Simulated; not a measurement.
# BeTe, r2SCAN: a self-consistent calculation at fixed positions

Program: an electronic-structure code (development build), plane waves with its own PAW datasets. The cell matches entry 9008838 of the Crystallography Open Database, at 1.047 times its volume per atom.

## Input

Lengths are in Å, energies in eV and positions fractional. Keys for the starting density, mixing and convergence are left out.

```yaml
crystal:
  lattice:
    - [0.0, 2.812925, 2.812925]
    - [2.812925, 0.0, 2.812925]
    - [2.812925, 2.812925, 0.0]
  atoms:
    - { symbol: Be, position: [0.0, 0.0, 0.0] }
    - { symbol: Te, position: [0.25, 0.25, 0.25] }
kpoints:
  mp_grid: { grid: [6, 6, 6], shift: [0.0, 0.0, 0.0] }
magnetization:
  spin_polarized: false
scf:
  occupations: { method: fermi_dirac, width: 0.0197 }
  lower_state_search: "off"
hamiltonian:
  pseudopotentials: { kind: paw }
  xc: r2scan
basis:
  ecutwfc: 500
```

## Result

- Free energy: -7089.0819 eV per cell, -3544.5409 eV per atom (its zero depends on the PAW datasets)
- Energy extrapolated to zero smearing: -7089.0819 eV per cell
- Valence electrons: 18
- k-points at the start of the run: 16
- Spin: not polarised

Electrons near each atom are the smooth valence density's integral over a sphere (radii in Å: Be 1.31, Te 1.40). The spheres may overlap, only waves up to 11 Å⁻¹ are summed, and the values aren't ionic charges.

| Atom | Electrons |
|---|---|
| Be 1 | 1.90 |
| Te 2 | 14.32 |

Long-wave Fourier components of the smooth valence density, as its integral over the cell times exp(-iG·r), in electrons:

| h k l | d, Å | Re | Im |
|---|---|---|---|
| 0 0 1 | 3.248 | 0.66 | -10.1 |
| 0 1 0 | 3.248 | 0.66 | -10.1 |
| 1 0 0 | 3.248 | 0.66 | -10.1 |
| 1 1 1 | 3.248 | 0.66 | 10.1 |
| 0 1 1 | 2.813 | -8.45 | 0.00 |
| 1 0 1 | 2.813 | -8.45 | 0.00 |
| 1 1 0 | 2.813 | -8.45 | 0.00 |
| 0 1 -1 | 1.989 | 5.93 | 0.00 |
| 1 0 -1 | 1.989 | 5.93 | 0.00 |
| 1 1 2 | 1.989 | 5.93 | 0.00 |
| 1 -1 0 | 1.989 | 5.93 | 0.00 |
| 1 2 1 | 1.989 | 5.93 | 0.00 |
| 2 1 1 | 1.989 | 5.93 | 0.00 |
| 0 1 2 | 1.696 | -0.11 | 4.64 |

This state isn't known to be the ground state.
